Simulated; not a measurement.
# LaH2, a composed functional: a self-consistent calculation at fixed positions

Program: an electronic-structure code (development build), plane waves with its own PAW datasets. The cell is a known structure type with other elements put in, at an estimated volume. It was generated, and needn't be a real material.

## Input

Lengths are in Å, energies in eV and positions fractional. Keys for the starting density, mixing and convergence are left out.

```yaml
crystal:
  lattice:
    - [0.0, 2.644835, 2.644835]
    - [2.644835, 0.0, 2.644835]
    - [2.644835, 2.644835, 0.0]
  atoms:
    - { symbol: La, position: [0.0, 0.0, 0.0] }
    - { symbol: H, position: [0.25, 0.25, 0.25] }
    - { symbol: H, position: [0.75, 0.75, 0.75] }
kpoints:
  mp_grid: { grid: [4, 4, 4], shift: [0, 0, 0] }
magnetization:
  spin_polarized: false
scf:
  occupations: { method: fermi_dirac, width: 0.0407 }
hamiltonian:
  pseudopotentials: { kind: paw }
  xc:
    exchange: hjs_pbesol
    correlation: pbesol
    exx: { coeff: 0.345, omega: 0.26 }
basis:
  ecutwfc: 420
```

## Result

The hybrid ran on the mesh above. Its free energy and density were then corrected to a 6×6×6 mesh, by adding the change that a PBEsol run showed between the two meshes.

- Free energy: -6233.6401 eV per cell, -2077.8800 eV per atom (its zero depends on the PAW datasets)
- Valence electrons: 13
- k-points at the start of the run: 8
- Spin: not polarised

Electrons near each atom are the smooth valence density's integral over a sphere (radii in Å: La 1.40, H 0.66). The spheres may overlap, only waves up to 11 Å⁻¹ are summed, and the values aren't ionic charges.

| Atom | Electrons |
|---|---|
| La 1 | 8.29 |
| H 2 | 0.73 |
| H 3 | 0.73 |

Long-wave Fourier components of the smooth valence density, as its integral over the cell times exp(-iG·r), in electrons:

| h k l | d, Å | Re | Im |
|---|---|---|---|
| 0 0 1 | 3.054 | 4.08 | 0.00 |
| 0 1 0 | 3.054 | 4.08 | 0.00 |
| 1 0 0 | 3.054 | 4.08 | 0.00 |
| 1 1 1 | 3.054 | 4.08 | 0.00 |
| 0 1 1 | 2.645 | 1.75 | 0.00 |
| 1 0 1 | 2.645 | 1.75 | 0.00 |
| 1 1 0 | 2.645 | 1.75 | 0.00 |
| 0 1 -1 | 1.870 | 1.98 | 0.00 |
| 1 0 -1 | 1.870 | 1.98 | 0.00 |
| 1 1 2 | 1.870 | 1.98 | 0.00 |
| 1 2 1 | 1.870 | 1.98 | 0.00 |
| 1 -1 0 | 1.870 | 1.98 | 0.00 |
| 2 1 1 | 1.870 | 1.98 | 0.00 |
| 0 1 2 | 1.595 | 0.32 | 0.00 |

This state isn't known to be the ground state.
